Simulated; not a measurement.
# PrH6, a composed functional: a self-consistent calculation at fixed positions

Program: an electronic-structure code (development build), plane waves with its own PAW datasets. The system is an isolated atom, molecule or cluster in a periodic box.

## Input

Lengths are in Å, energies in eV and positions fractional. Keys for the starting density, mixing and convergence are left out.

```yaml
crystal:
  lattice:
    - [14.156332, 0.0, 0.0]
    - [0.0, 13.344689, 0.0]
    - [0.0, 0.0, 14.003547]
  atoms:
    - { symbol: Pr, position: [0.5011878, 0.498435202, 0.502833648], spin: 2 }
    - { symbol: H, position: [0.437487292, 0.412916829, 0.366486339] }
    - { symbol: H, position: [0.362530965, 0.602154332, 0.502389455] }
    - { symbol: H, position: [0.555350511, 0.590757586, 0.633513661] }
    - { symbol: H, position: [0.637469035, 0.400283783, 0.499882829] }
    - { symbol: H, position: [0.57366912, 0.615419387, 0.395478513] }
    - { symbol: H, position: [0.423651402, 0.384580613, 0.600470136] }
kpoints:
  mp_grid: { grid: [1, 1, 1], shift: [0.0, 0.0, 0.0] }
magnetization:
  spin_polarized: true
scf:
  occupations: { method: fermi_dirac }
hamiltonian:
  pseudopotentials: { kind: paw }
  xc: { exchange: { slater: 0.19, b88: 0.81 }, correlation: vwn5 }
basis:
  ecutwfc: 420
```

## Result

- Free energy: -7066.7430 eV per cell, -1009.5347 eV per atom (its zero depends on the PAW datasets)
- Energy extrapolated to zero smearing: -7066.6216 eV per cell
- Valence electrons: 19
- k-points at the start of the run: 1
- Spin: collinear
- Total spin moment of the cell: about 1.1 μB

Electrons near each atom are the smooth valence density's integral over a sphere (radii in Å: Pr 1.40, H 0.66). The spheres may overlap, only waves up to 11 Å⁻¹ are summed, and the values aren't ionic charges. The spin moments are the program's own, from other spheres that don't overlap.

| Atom | Electrons | Spin moment, μB |
|---|---|---|
| Pr 1 | 10.24 | 1.78 |
| H 2 | 0.53 | 0.38 |
| H 3 | 0.54 | -0.37 |
| H 4 | 0.55 | 0.32 |
| H 5 | 0.56 | -0.31 |
| H 6 | 0.54 | -0.36 |
| H 7 | 0.56 | -0.30 |

Long-wave Fourier components of the smooth valence density, as its integral over the cell times exp(-iG·r), in electrons:

| h k l | d, Å | Re | Im |
|---|---|---|---|
| 1 0 0 | 14.156 | -17.1 | 0.04 |
| 0 0 1 | 14.004 | -17.1 | 0.22 |
| 0 1 0 | 13.345 | -16.9 | -0.09 |
| 1 0 1 | 9.956 | 15.5 | -0.26 |
| 1 0 -1 | 9.956 | 15.4 | 0.17 |
| 1 1 0 | 9.710 | 15.3 | 0.03 |
| 1 -1 0 | 9.710 | 15.5 | -0.12 |
| 0 1 1 | 9.661 | 15.4 | -0.09 |
| 0 1 -1 | 9.661 | 15.4 | 0.31 |
| 1 1 1 | 7.980 | -14.2 | 0.17 |
| 1 1 -1 | 7.980 | -14.3 | -0.24 |
| 1 -1 1 | 7.980 | -13.8 | 0.33 |
| 1 -1 -1 | 7.980 | -13.9 | -0.04 |
| 2 0 0 | 7.078 | 12.8 | -0.08 |

This state isn't known to be the ground state.
